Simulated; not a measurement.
# AsCa, a composed functional: a self-consistent calculation at fixed positions

Program: an electronic-structure code (development build), plane waves with its own PAW datasets. The system is an isolated atom, molecule or cluster in a periodic box.

## Input

Lengths are in Å, energies in eV and positions fractional. Keys for the starting density, mixing and convergence are left out.

```yaml
crystal:
  lattice:
    - [11.906304, 0.0, 0.0]
    - [0.0, 11.906304, 0.0]
    - [0.0, 0.0, 11.906304]
  atoms:
    - { symbol: As, position: [0.5, 0.5, 0.393857625], spin: 0.5 }
    - { symbol: Ca, position: [0.5, 0.5, 0.606142375], spin: 0.5 }
kpoints:
  mp_grid: { grid: [1, 1, 1], shift: [0.0, 0.0, 0.0] }
magnetization:
  spin_polarized: true
scf:
  occupations: { method: fermi_dirac, width: 0.0203 }
hamiltonian:
  pseudopotentials: { kind: paw }
  xc: { exchange: r2scan, correlation: pbe }
basis:
  ecutwfc: 500
```

## Result

- Free energy: -6682.2944 eV per cell, -3341.1472 eV per atom (its zero depends on the PAW datasets)
- Energy extrapolated to zero smearing: -6682.2944 eV per cell
- Valence electrons: 25
- k-points at the start of the run: 1 (the crystal's symmetry wasn't imposed)
- Spin: collinear
- Total spin moment of the cell: about 1.0 μB

Electrons near each atom are the smooth valence density's integral over a sphere (radii in Å: As 1.40, Ca 1.40). The spheres may overlap, only waves up to 11 Å⁻¹ are summed, and the values aren't ionic charges. The spin moments are the program's own, from other spheres that don't overlap.

| Atom | Electrons | Spin moment, μB |
|---|---|---|
| As 1 | 13.83 | 0.49 |
| Ca 2 | 8.47 | 0.01 |

Long-wave Fourier components of the smooth valence density, as its integral over the cell times exp(-iG·r), in electrons:

| h k l | d, Å | Re | Im |
|---|---|---|---|
| 0 0 1 | 11.906 | -19.0 | -3.89 |
| 0 1 0 | 11.906 | -24.0 | 0.00 |
| 1 0 0 | 11.906 | -24.0 | 0.00 |
| 0 1 1 | 8.419 | 18.3 | 3.74 |
| 0 1 -1 | 8.419 | 18.3 | -3.74 |
| 1 0 1 | 8.419 | 18.3 | 3.74 |
| 1 0 -1 | 8.419 | 18.3 | -3.74 |
| 1 1 0 | 8.419 | 23.1 | 0.00 |
| 1 -1 0 | 8.419 | 23.3 | 0.00 |
| 1 1 1 | 6.874 | -17.5 | -3.57 |
| 1 1 -1 | 6.874 | -17.5 | 3.57 |
| 1 -1 1 | 6.874 | -17.7 | -3.64 |
| 1 -1 -1 | 6.874 | -17.7 | 3.64 |
| 0 0 2 | 5.953 | 5.38 | 5.73 |

This state isn't known to be the ground state.
